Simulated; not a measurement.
# Ag2Ni2S4, PBE with spin-orbit coupling: a self-consistent calculation at fixed positions

Program: an electronic-structure code (development build), plane waves with its own PAW datasets. The cell is a known structure type with other elements put in, at an estimated volume. It was generated, and needn't be a real material.

## Input

Lengths are in Å, energies in eV and positions fractional. Keys for the starting density, mixing and convergence are left out.

```yaml
crystal:
  lattice:
    - [3.49838481, 0.0, 0.0]
    - [-1.74919241, 3.02969106, 0.0]
    - [0.0, 0.0, 13.67368747]
  atoms:
    - { symbol: Ag, position: [0.3333, 0.6667, 0.2725] }
    - { symbol: Ag, position: [0.3333, 0.6667, 0.7725] }
    - { symbol: Ni, position: [0.0, 0.0, 0.0], spin: 2, spin_axis: [0.0, 0.0, 1.0] }
    - { symbol: Ni, position: [0.0, 0.0, 0.5], spin: -2, spin_axis: [0.0, 0.0, 1.0] }
    - { symbol: S, position: [0.3333, 0.6667, 0.093] }
    - { symbol: S, position: [0.3333, 0.6667, 0.593] }
    - { symbol: S, position: [0.6667, 0.3333, 0.407] }
    - { symbol: S, position: [0.6667, 0.3333, 0.907] }
kpoints:
  mp_grid: { grid: [6, 6, 2], shift: [0.0, 0.0, 0.0] }
magnetization:
  noncollinear: true
  spin_orbit: true
scf:
  occupations: { method: gaussian, width: 0.0345 }
hamiltonian:
  pseudopotentials: { kind: paw_fr }
  xc: pbe
basis:
  ecutwfc: 420
```

## Result

- Free energy: -30475.0678 eV per cell, -3809.3835 eV per atom (its zero depends on the PAW datasets)
- Energy extrapolated to zero smearing: -30475.0662 eV per cell
- Valence electrons: 98
- k-points at the start of the run: 26
- Spin: spinor wavefunctions
- Total spin moment of the cell: about (0.0, 0.0, 0.0) μB

Electrons near each atom are the smooth valence density's integral over a sphere (radii in Å: Ag 1.40, Ni 1.38, S 1.32). The spheres may overlap, only waves up to 11 Å⁻¹ are summed, and the values aren't ionic charges. The spin moments are the program's own, under a smooth weight round each atom that overlaps its neighbours', so an atom can show some of a neighbour's spin and they needn't add up to the total.

| Atom | Electrons | Spin moment (x, y, z), μB |
|---|---|---|
| Ag 1 | 17.97 | 0.00, 0.00, 0.00 |
| Ag 2 | 17.97 | 0.00, 0.00, 0.00 |
| Ni 3 | 17.66 | 0.00, 0.00, 0.53 |
| Ni 4 | 17.66 | 0.00, 0.00, -0.53 |
| S 5 | 5.28 | 0.00, 0.00, 0.10 |
| S 6 | 5.28 | 0.00, 0.00, -0.10 |
| S 7 | 5.32 | 0.00, 0.00, -0.04 |
| S 8 | 5.32 | 0.00, 0.00, 0.04 |

Long-wave Fourier components of the smooth valence density, as its integral over the cell times exp(-iG·r), in electrons:

| h k l | d, Å | Re | Im |
|---|---|---|---|
| 0 0 2 | 6.837 | 8.41 | 9.65 |
| 0 0 4 | 3.418 | 43.0 | -14.7 |
| 0 1 0 | 3.030 | 9.27 | 22.0 |
| 1 0 0 | 3.030 | 9.27 | -22.0 |
| 1 -1 0 | 3.030 | 9.24 | 22.0 |
| 0 1 2 | 2.770 | 37.0 | -23.1 |
| 0 1 -2 | 2.770 | 34.3 | -16.4 |
| 1 0 2 | 2.770 | 34.3 | 16.4 |
| 1 0 -2 | 2.770 | 37.0 | 23.1 |
| 1 -1 2 | 2.770 | 37.0 | -23.1 |
| 1 -1 -2 | 2.770 | 34.3 | -16.4 |
| 0 0 6 | 2.279 | 5.01 | 14.7 |
| 0 1 4 | 2.267 | 28.8 | 19.6 |
| 0 1 -4 | 2.267 | 4.10 | 9.13 |

This state isn't known to be the ground state.
